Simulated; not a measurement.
# Co3Ti, r2SCAN0: a self-consistent calculation at fixed positions

Program: an electronic-structure code (development build), plane waves with its own PAW datasets. The cell matches entry 1532632 of the Crystallography Open Database, at 1.029 times its volume per atom.

## Input

Lengths are in Å, energies in eV and positions fractional. Keys for the starting density, mixing and convergence are left out.

```yaml
crystal:
  lattice:
    - [3.60470195, 0.0, 0.0]
    - [0.0, 3.60470195, 0.0]
    - [0.0, 0.0, 3.60470195]
  atoms:
    - { symbol: Co, position: [0.0, 0.5, 0.5], spin: 3.0 }
    - { symbol: Co, position: [0.5, 0.0, 0.5], spin: -3.0 }
    - { symbol: Co, position: [0.5, 0.5, 0.0], spin: 3.0 }
    - { symbol: Ti, position: [0.0, 0.0, 0.0], spin: -1.0 }
kpoints:
  mp_grid: { grid: [5, 5, 5], shift: [0, 0, 0] }
magnetization:
  spin_polarized: true
scf:
  occupations: { method: fermi_dirac }
hamiltonian:
  pseudopotentials: { kind: paw }
  xc: r2scan0
basis:
  ecutwfc: 500
```

## Result

- Free energy: -17889.8058 eV per cell, -4472.4514 eV per atom (its zero depends on the PAW datasets)
- Energy extrapolated to zero smearing: -17889.8014 eV per cell
- Valence electrons: 63
- k-points at the start of the run: 18
- Spin: collinear
- Total spin moment of the cell: about 0.5 μB

Electrons near each atom are the smooth valence density's integral over a sphere (radii in Å: Co 1.39, Ti 1.40). The spheres may overlap, only waves up to 11 Å⁻¹ are summed, and the values aren't ionic charges. The spin moments are the program's own, from other spheres that don't overlap.

| Atom | Electrons | Spin moment, μB |
|---|---|---|
| Co 1 | 16.98 | 1.92 |
| Co 2 | 16.94 | -2.04 |
| Co 3 | 16.98 | 1.92 |
| Ti 4 | 11.36 | -0.75 |

Long-wave Fourier components of the smooth valence density, as its integral over the cell times exp(-iG·r), in electrons:

| h k l | d, Å | Re | Im |
|---|---|---|---|
| 0 0 1 | 3.605 | -5.41 | 0.00 |
| 0 1 0 | 3.605 | -5.35 | 0.00 |
| 1 0 0 | 3.605 | -5.41 | 0.00 |
| 0 1 1 | 2.549 | -5.19 | 0.00 |
| 0 1 -1 | 2.549 | -5.19 | 0.00 |
| 1 0 1 | 2.549 | -5.29 | 0.00 |
| 1 0 -1 | 2.549 | -5.29 | 0.00 |
| 1 1 0 | 2.549 | -5.19 | 0.00 |
| 1 -1 0 | 2.549 | -5.19 | 0.00 |
| 1 1 1 | 2.081 | 34.6 | 0.00 |
| 1 1 -1 | 2.081 | 34.6 | 0.00 |
| 1 -1 1 | 2.081 | 34.6 | 0.00 |
| 1 -1 -1 | 2.081 | 34.6 | 0.00 |
| 0 0 2 | 1.802 | 30.1 | 0.00 |

This state isn't known to be the ground state.
